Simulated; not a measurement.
# Bi2In4O8, LDA: a self-consistent calculation at fixed positions

Program: an electronic-structure code (development build), plane waves with its own PAW datasets. The cell is a known structure type with other elements put in, at an estimated volume, with no exact symmetry. It was generated, and needn't be a real material.

## Input

Lengths are in Å, energies in eV and positions fractional. Keys for the starting density, mixing and convergence are left out.

```yaml
crystal:
  lattice:
    - [3.025557, 0.0, 4.835189]
    - [0.0, 9.080619, 0.0]
    - [-2.679085, 0.0, 4.835189]
  atoms:
    - { symbol: Bi, position: [0.0599, 0.25, 0.9703] }
    - { symbol: Bi, position: [0.947, 0.7501, 0.027] }
    - { symbol: In, position: [0.3488, 0.0535, 0.3639] }
    - { symbol: In, position: [0.6585, 0.9486, 0.7095] }
    - { symbol: In, position: [0.6576, 0.5523, 0.7098] }
    - { symbol: In, position: [0.3478, 0.4476, 0.364] }
    - { symbol: O, position: [0.3684, 0.0607, 0.0031] }
    - { symbol: O, position: [0.3668, 0.4426, 0.9999] }
    - { symbol: O, position: [0.0042, 0.9985, 0.6711] }
    - { symbol: O, position: [0.001, 0.5028, 0.6714] }
    - { symbol: O, position: [0.6349, 0.8408, 0.3663] }
    - { symbol: O, position: [0.6399, 0.5608, 0.3643] }
    - { symbol: O, position: [0.6242, 0.7523, 0.8641] }
    - { symbol: O, position: [0.3868, 0.2494, 0.4838] }
kpoints:
  mp_grid: { grid: [4, 2, 4], shift: [0.0, 0.0, 0.0] }
magnetization:
  spin_polarized: false
scf:
  occupations: { method: fermi_dirac }
  lower_state_search: "off"
hamiltonian:
  pseudopotentials: { kind: paw }
  xc: lda
basis:
  ecutwfc: 420
```

## Result

- Free energy: -50434.7683 eV per cell, -3602.4835 eV per atom (its zero depends on the PAW datasets)
- Energy extrapolated to zero smearing: -50434.7127 eV per cell
- Valence electrons: 130
- k-points at the start of the run: 20
- Spin: not polarised

Electrons near each atom are the smooth valence density's integral over a sphere (radii in Å: Bi 1.40, In 1.40, O 0.95). The spheres may overlap, only waves up to 11 Å⁻¹ are summed, and the values aren't ionic charges.

| Atom | Electrons |
|---|---|
| Bi 1 | 12.50 |
| Bi 2 | 12.66 |
| In 3 | 12.07 |
| In 4 | 12.14 |
| In 5 | 12.34 |
| In 6 | 12.27 |
| O 7 | 5.68 |
| O 8 | 5.69 |
| O 9 | 5.69 |
| O 10 | 5.70 |
| O 11 | 5.59 |
| O 12 | 5.69 |
| O 13 | 5.70 |
| O 14 | 5.69 |

Long-wave Fourier components of the smooth valence density, as its integral over the cell times exp(-iG·r), in electrons:

| h k l | d, Å | Re | Im |
|---|---|---|---|
| 0 1 0 | 9.081 | -2.22 | 2.85 |
| 1 0 0 | 4.990 | -13.4 | 0.34 |
| 0 0 1 | 4.836 | 0.29 | 9.44 |
| 1 0 1 | 4.835 | 0.41 | 9.54 |
| 0 2 0 | 4.540 | 19.0 | 0.83 |
| 1 1 0 | 4.373 | -31.3 | -2.40 |
| 1 -1 0 | 4.373 | 33.6 | -0.69 |
| 0 1 1 | 4.268 | -5.51 | 4.63 |
| 0 1 -1 | 4.268 | 8.09 | 1.58 |
| 1 1 1 | 4.268 | 6.12 | -2.25 |
| 1 -1 1 | 4.268 | -10.3 | 2.83 |
| 1 2 0 | 3.358 | -20.6 | -4.31 |
| 1 -2 0 | 3.358 | -18.8 | -3.05 |
| 0 2 1 | 3.310 | -24.7 | 6.10 |

This state isn't known to be the ground state.
